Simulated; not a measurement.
# Li4Ag2Sb2, a composed functional: a self-consistent calculation at fixed positions

Program: an electronic-structure code (development build), plane waves with its own PAW datasets. The cell is a known structure type with other elements put in, at an estimated volume. It was generated, and needn't be a real material.

## Input

Lengths are in Å, energies in eV and positions fractional. Keys for the starting density, mixing and convergence are left out.

```yaml
crystal:
  lattice:
    - [4.258691, 3.622087, 0.0]
    - [4.258691, -3.622087, 0.0]
    - [0.0, 0.0, -5.29174]
  atoms:
    - { symbol: Li, position: [0.6752, 0.9706, 0.75] }
    - { symbol: Li, position: [0.3248, 0.0294, 0.25] }
    - { symbol: Li, position: [0.9706, 0.6752, 0.25] }
    - { symbol: Li, position: [0.0294, 0.3248, 0.75] }
    - { symbol: Ag, position: [0.5, 0.5, 0.0] }
    - { symbol: Ag, position: [0.5, 0.5, 0.5] }
    - { symbol: Sb, position: [0.2127, 0.7873, 0.75] }
    - { symbol: Sb, position: [0.7873, 0.2127, 0.25] }
kpoints:
  mp_grid: { grid: [3, 3, 4], shift: [0.0, 0.0, 0.5] }
magnetization:
  spin_polarized: false
scf:
  occupations: { method: fermi_dirac }
  lower_state_search: "off"
hamiltonian:
  pseudopotentials: { kind: paw }
  xc: { exchange: { pbe: 0.11, slater: 0.89 }, correlation: lyp }
basis:
  ecutwfc: 420
```

## Result

- Free energy: -28239.0042 eV per cell, -3529.8755 eV per atom (its zero depends on the PAW datasets)
- Energy extrapolated to zero smearing: -28238.9902 eV per cell
- Valence electrons: 80
- k-points at the start of the run: 8
- Spin: not polarised

Electrons near each atom are the smooth valence density's integral over a sphere (radii in Å: Li 1.40, Ag 1.40, Sb 1.40). The spheres may overlap, only waves up to 11 Å⁻¹ are summed, and the values aren't ionic charges.

| Atom | Electrons |
|---|---|
| Li 1 | 2.52 |
| Li 2 | 2.52 |
| Li 3 | 2.52 |
| Li 4 | 2.52 |
| Ag 5 | 18.38 |
| Ag 6 | 18.38 |
| Sb 7 | 13.38 |
| Sb 8 | 13.38 |

Long-wave Fourier components of the smooth valence density, as the integral over the cell of the density times exp(-iG·r), in electrons:

| h k l | d, Å | Re | Im |
|---|---|---|---|
| 0 1 0 | 5.518 | -24.8 | 0.00 |
| 1 0 0 | 5.518 | -24.8 | 0.00 |
| 1 1 0 | 4.259 | 47.9 | 0.00 |
| 0 1 1 | 3.819 | -17.7 | 0.00 |
| 0 1 -1 | 3.819 | 17.7 | 0.00 |
| 1 0 1 | 3.819 | 17.7 | 0.00 |
| 1 0 -1 | 3.819 | -17.7 | 0.00 |
| 1 -1 0 | 3.622 | 7.74 | 0.00 |
| 1 -1 1 | 2.989 | 1.12 | 0.00 |
| 1 -1 -1 | 2.989 | -1.12 | 0.00 |
| 0 2 0 | 2.759 | 10.1 | 0.00 |
| 2 0 0 | 2.759 | 10.1 | 0.00 |
| 0 0 2 | 2.646 | 0.02 | 0.00 |
| 1 2 0 | 2.643 | -23.0 | 0.00 |

This state isn't known to be the ground state.
